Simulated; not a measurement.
# Cr2Pb4O10, PBE +U: a self-consistent calculation at fixed positions

Program: an electronic-structure code (development build), plane waves with its own PAW datasets. The cell is strained, with displaced atoms. It was generated, and needn't be a real material.

## Input

Lengths are in Å, energies in eV and positions fractional. Keys for the starting density, mixing and convergence are left out.

```yaml
crystal:
  lattice:
    - [-0.042514, 5.846481, -0.089718]
    - [7.034785, -2.975674, 0.005344]
    - [3.083126, 0.079233, -6.591725]
  atoms:
    - { symbol: Cr, position: [0.16866, 0.322783, 0.376724], spin: 3.0 }
    - { symbol: Cr, position: [0.81974, 0.652207, 0.674483], spin: 3.0 }
    - { symbol: Pb, position: [0.525263, 0.044952, 0.707497] }
    - { symbol: Pb, position: [0.479668, 0.943646, 0.264169] }
    - { symbol: O, position: [0.405432, 0.323734, 0.215928] }
    - { symbol: O, position: [0.081641, 0.665528, 0.799258] }
    - { symbol: O, position: [0.626157, 0.706385, 0.768632] }
    - { symbol: O, position: [0.950708, 0.358079, 0.189456] }
    - { symbol: O, position: [0.276419, 0.569778, 0.370632] }
    - { symbol: O, position: [0.731699, 0.452014, 0.623207] }
    - { symbol: O, position: [0.249162, 0.999047, 0.001397] }
    - { symbol: O, position: [0.744852, 0.984021, 0.005538] }
    - { symbol: Pb, position: [0.134004, 0.295724, 0.880835] }
    - { symbol: Pb, position: [0.842761, 0.691723, 0.120553] }
    - { symbol: O, position: [0.08783, 0.136189, 0.597813] }
    - { symbol: O, position: [0.926644, 0.886968, 0.427387] }
kpoints:
  mp_grid: { grid: [4, 3, 3], shift: [0.5, 0.5, 0.5] }
magnetization:
  spin_polarized: true
scf:
  occupations: { method: cold, width: 0.2833 }
hamiltonian:
  pseudopotentials: { kind: paw }
  xc: pbe
  hubbard:
    sites: [{ species: Cr, l: d, u_eff: 4.11 }]
    projectors: all-electron-ortho-atomic
basis:
  ecutwfc: 420
```

## Result

- Free energy: -60042.3198 eV per cell, -3752.6450 eV per atom (its zero depends on the PAW datasets)
- Energy extrapolated to zero smearing: -60042.3198 eV per cell
- Valence electrons: 144
- k-points at the start of the run: 18
- Spin: collinear, with every site's spin moment under 0.01 μB

Electrons near each atom are the smooth valence density's integral over a sphere (radii in Å: Cr 1.40, Pb 1.40, O 0.95). The spheres may overlap, only waves up to 11 Å⁻¹ are summed, and the values aren't ionic charges.

| Atom | Electrons |
|---|---|
| Cr 1 | 15.63 |
| Cr 2 | 16.28 |
| Pb 3 | 11.74 |
| Pb 4 | 11.86 |
| O 5 | 5.53 |
| O 6 | 5.56 |
| O 7 | 5.75 |
| O 8 | 5.49 |
| O 9 | 5.62 |
| O 10 | 5.72 |
| O 11 | 5.55 |
| O 12 | 5.59 |
| Pb 13 | 11.76 |
| Pb 14 | 11.77 |
| O 15 | 5.73 |
| O 16 | 5.49 |

Long-wave Fourier components of the smooth valence density, as its integral over the cell times exp(-iG·r), in electrons:

| h k l | d, Å | Re | Im |
|---|---|---|---|
| 0 0 1 | 6.572 | -2.05 | 2.34 |
| 0 1 0 | 6.335 | 0.51 | 1.18 |
| 0 1 1 | 6.035 | 0.04 | 2.62 |
| 1 -1 0 | 5.361 | 11.8 | 1.35 |
| 1 0 0 | 5.254 | 12.0 | 1.04 |
| 1 0 1 | 4.590 | -13.7 | 4.81 |
| 1 -1 -1 | 4.506 | -16.8 | -2.64 |
| 1 -1 1 | 3.874 | 8.90 | -0.46 |
| 0 1 -1 | 3.816 | 14.3 | 3.13 |
| 1 0 -1 | 3.745 | 15.0 | -0.40 |
| 0 1 2 | 3.620 | 21.9 | -6.89 |
| 1 -2 -1 | 3.603 | 0.02 | 1.31 |
| 1 1 1 | 3.578 | 3.60 | -2.64 |
| 0 2 1 | 3.501 | 27.9 | -0.93 |

This state isn't known to be the ground state.
